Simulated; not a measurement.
# F5KTl2Mo, PBE: a self-consistent calculation at fixed positions

Program: an electronic-structure code (development build), plane waves with its own PAW datasets. The cell is a crystal's, with a point defect. It was generated, and needn't be a real material.

## Input

Lengths are in Å, energies in eV and positions fractional. Keys for the starting density, mixing and convergence are left out.

```yaml
crystal:
  lattice:
    - [-0.009214, 4.447328, 4.536867]
    - [4.514514, 0.005066, 4.522587]
    - [4.575537, 4.494071, -0.055957]
  atoms:
    - { symbol: F, position: [0.744045, 0.204574, 0.266196] }
    - { symbol: F, position: [0.242267, 0.761629, 0.210398] }
    - { symbol: F, position: [0.218211, 0.784582, 0.756965] }
    - { symbol: F, position: [0.787346, 0.194502, 0.800334] }
    - { symbol: F, position: [0.81592, 0.799546, 0.165717] }
    - { symbol: K, position: [0.481604, 0.523526, 0.48367] }
    - { symbol: Tl, position: [0.250277, 0.230601, 0.246473] }
    - { symbol: Tl, position: [0.716982, 0.753948, 0.754059] }
    - { symbol: Mo, position: [0.015616, 0.015575, 0.000831] }
kpoints:
  mp_grid: { grid: [4, 4, 4], shift: [0.5, 0.0, 0.5] }
magnetization:
  spin_polarized: false
scf:
  occupations: { method: fermi_dirac }
  lower_state_search: "off"
hamiltonian:
  pseudopotentials: { kind: paw }
  xc: pbe
basis:
  ecutwfc: 420
```

## Result

- Free energy: -33425.4299 eV per cell, -3713.9367 eV per atom (its zero depends on the PAW datasets)
- Energy extrapolated to zero smearing: -33425.2716 eV per cell
- Valence electrons: 84
- k-points at the start of the run: 32
- Spin: not polarised

Electrons near each atom are the smooth valence density's integral over a sphere (radii in Å: F 0.96, K 1.40, Tl 1.40, Mo 1.40). The spheres may overlap, only waves up to 11 Å⁻¹ are summed, and the values aren't ionic charges.

| Atom | Electrons |
|---|---|
| F 1 | 6.68 |
| F 2 | 6.73 |
| F 3 | 6.67 |
| F 4 | 6.72 |
| F 5 | 6.72 |
| K 6 | 7.93 |
| Tl 7 | 11.10 |
| Tl 8 | 11.10 |
| Mo 9 | 12.89 |

Long-wave Fourier components of the smooth valence density, as its integral over the cell times exp(-iG·r), in electrons:

| h k l | d, Å | Re | Im |
|---|---|---|---|
| 0 0 1 | 5.287 | 11.0 | -6.38 |
| 1 0 0 | 5.215 | 7.32 | 3.71 |
| 1 1 1 | 5.202 | 9.71 | 3.81 |
| 0 1 0 | 5.194 | 13.4 | 6.63 |
| 1 1 0 | 4.557 | 18.2 | 1.53 |
| 0 1 1 | 4.549 | 4.43 | 0.94 |
| 1 0 1 | 4.468 | 5.55 | 1.28 |
| 1 0 -1 | 3.244 | 25.0 | 2.62 |
| 1 1 2 | 3.206 | 11.8 | 3.43 |
| 0 1 -1 | 3.205 | 25.2 | 2.31 |
| 1 2 1 | 3.195 | 23.2 | 3.32 |
| 2 1 1 | 3.176 | 22.9 | 8.55 |
| 1 -1 0 | 3.170 | 12.0 | 3.07 |
| 1 1 -1 | 2.764 | -2.02 | -2.60 |

This state isn't known to be the ground state.
